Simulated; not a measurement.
# Li2MnSe2O6, r2SCAN: a self-consistent calculation at fixed positions

Program: an electronic-structure code (development build), plane waves with its own PAW datasets. The cell is a known structure type with other elements put in, then strained and with its atoms displaced. It was generated, and needn't be a real material.

## Input

Lengths are in Å, energies in eV and positions fractional. Keys for the starting density, mixing and convergence are left out.

```yaml
crystal:
  lattice:
    - [2.609508, 4.426746, -0.007951]
    - [-2.515735, 4.372606, -0.026343]
    - [-0.010877, -2.955058, 5.628726]
  atoms:
    - { symbol: Li, position: [0.209217, 0.189849, 0.590706] }
    - { symbol: Li, position: [0.802599, 0.813319, 0.416641] }
    - { symbol: Mn, position: [0.989573, 0.002729, 0.99834] }
    - { symbol: Se, position: [0.630625, 0.638752, 0.893021] }
    - { symbol: Se, position: [0.36931, 0.376868, 0.117452] }
    - { symbol: O, position: [0.754697, 0.263954, 0.7621] }
    - { symbol: O, position: [0.752537, 0.741345, 0.776946] }
    - { symbol: O, position: [0.29565, 0.753782, 0.779469] }
    - { symbol: O, position: [0.256889, 0.7173, 0.228649] }
    - { symbol: O, position: [0.724306, 0.259349, 0.236251] }
    - { symbol: O, position: [0.24904, 0.253306, 0.23104] }
kpoints:
  mp_grid: { grid: [4, 4, 3], shift: [0.0, 0.0, 0.0] }
magnetization:
  spin_polarized: false
scf:
  occupations: { method: tetrahedron }
  lower_state_search: "off"
hamiltonian:
  pseudopotentials: { kind: paw }
  xc: r2scan
basis:
  ecutwfc: 500
```

## Result

- Free energy: -18673.1320 eV per cell, -1697.5575 eV per atom (its zero depends on the PAW datasets)
- Valence electrons: 89
- k-points at the start of the run: 26
- Spin: not polarised

Electrons near each atom are the smooth valence density's integral over a sphere (radii in Å: Li 1.40, Mn 1.40, Se 1.40, O 0.95). The spheres may overlap, only waves up to 11 Å⁻¹ are summed, and the values aren't ionic charges.

| Atom | Electrons |
|---|---|
| Li 1 | 2.27 |
| Li 2 | 2.27 |
| Mn 3 | 15.06 |
| Se 4 | 19.31 |
| Se 5 | 19.32 |
| O 6 | 5.93 |
| O 7 | 6.17 |
| O 8 | 6.16 |
| O 9 | 6.19 |
| O 10 | 6.01 |
| O 11 | 6.03 |

Long-wave Fourier components of the smooth valence density, as its integral over the cell times exp(-iG·r), in electrons:

| h k l | d, Å | Re | Im |
|---|---|---|---|
| 0 0 1 | 5.617 | 34.6 | -0.54 |
| 1 0 0 | 4.323 | -6.12 | 0.94 |
| 1 1 -1 | 4.264 | -7.00 | 0.68 |
| 0 1 0 | 4.235 | -5.44 | 0.45 |
| 1 0 -1 | 3.944 | 17.8 | 0.33 |
| 0 1 -1 | 3.908 | 17.4 | -0.16 |
| 1 1 0 | 3.887 | 16.7 | -0.12 |
| 1 0 1 | 3.069 | -19.4 | 0.81 |
| 1 1 -2 | 3.055 | -19.6 | 0.86 |
| 0 1 1 | 3.023 | -19.2 | 3.31 |
| 0 0 2 | 2.808 | -9.89 | 0.66 |
| 1 0 -2 | 2.688 | 28.4 | 1.18 |
| 0 1 -2 | 2.686 | 29.3 | 0.20 |
| 1 1 1 | 2.665 | 28.0 | -0.90 |

This state isn't known to be the ground state.
